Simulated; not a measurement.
# CrS6K2Li, r2SCAN: a self-consistent calculation at fixed positions

Program: an electronic-structure code (development build), plane waves with its own PAW datasets. The cell is a known structure type with other elements put in, at an estimated volume. It was generated, and needn't be a real material.

## Input

Lengths are in Å, energies in eV and positions fractional. Keys for the starting density, mixing and convergence are left out.

```yaml
crystal:
  lattice:
    - [0.0, 4.51253677, 4.51253677]
    - [4.51253677, 0.0, 4.51253677]
    - [4.51253677, 4.51253677, 0.0]
  atoms:
    - { symbol: Cr, position: [0.0, 0.0, 0.0], spin: 3.0 }
    - { symbol: S, position: [0.7707, 0.2293, 0.2293], spin: 0.0 }
    - { symbol: S, position: [0.2293, 0.7707, 0.2293], spin: 0.0 }
    - { symbol: S, position: [0.2293, 0.7707, 0.7707], spin: 0.0 }
    - { symbol: S, position: [0.7707, 0.2293, 0.7707], spin: 0.0 }
    - { symbol: S, position: [0.2293, 0.2293, 0.7707], spin: 0.0 }
    - { symbol: S, position: [0.7707, 0.7707, 0.2293], spin: 0.0 }
    - { symbol: K, position: [0.25, 0.25, 0.25], spin: 0.0 }
    - { symbol: K, position: [0.75, 0.75, 0.75], spin: 0.0 }
    - { symbol: Li, position: [0.5, 0.5, 0.5], spin: 0.0 }
kpoints:
  mp_grid: { grid: [4, 4, 4], shift: [0.0, 0.0, 0.0] }
magnetization:
  spin_polarized: true
scf:
  occupations: { method: fermi_dirac }
hamiltonian:
  pseudopotentials: { kind: paw }
  xc: r2scan
basis:
  ecutwfc: 500
```

## Result

- Free energy: -12110.1372 eV per cell, -1211.0137 eV per atom (its zero depends on the PAW datasets)
- Energy extrapolated to zero smearing: -12109.9806 eV per cell
- Valence electrons: 71
- k-points at the start of the run: 8
- Spin: collinear
- Total spin moment of the cell: about -0.5 μB

Electrons near each atom are the smooth valence density's integral over a sphere (radii in Å: Cr 1.40, S 1.32, K 1.40, Li 1.40). The spheres may overlap, only waves up to 11 Å⁻¹ are summed, and the values aren't ionic charges. The spin moments are the program's own, from other spheres that don't overlap.

| Atom | Electrons | Spin moment, μB |
|---|---|---|
| Cr 1 | 15.40 | 1.11 |
| S 2 | 5.40 | -0.17 |
| S 3 | 5.40 | -0.17 |
| S 4 | 5.40 | -0.17 |
| S 5 | 5.40 | -0.17 |
| S 6 | 5.40 | -0.17 |
| S 7 | 5.40 | -0.17 |
| K 8 | 7.89 | 0.00 |
| K 9 | 7.89 | 0.00 |
| Li 10 | 3.03 | -0.01 |

Long-wave Fourier components of the smooth valence density, as its integral over the cell times exp(-iG·r), in electrons:

| h k l | d, Å | Re | Im |
|---|---|---|---|
| 0 0 1 | 5.211 | 13.1 | 0.00 |
| 0 1 0 | 5.211 | 13.1 | 0.00 |
| 1 0 0 | 5.211 | 13.1 | 0.00 |
| 1 1 1 | 5.211 | 13.1 | 0.00 |
| 0 1 1 | 4.513 | 8.98 | 0.00 |
| 1 0 1 | 4.513 | 8.98 | 0.00 |
| 1 1 0 | 4.513 | 8.98 | 0.00 |
| 1 2 1 | 3.191 | 16.8 | 0.00 |
| 2 1 1 | 3.191 | 16.8 | 0.00 |
| 0 1 -1 | 3.191 | 16.8 | 0.00 |
| 1 0 -1 | 3.191 | 16.8 | 0.00 |
| 1 1 2 | 3.191 | 16.8 | 0.00 |
| 1 -1 0 | 3.191 | 16.8 | 0.00 |
| 0 1 2 | 2.721 | 6.52 | 0.00 |

This state isn't known to be the ground state.
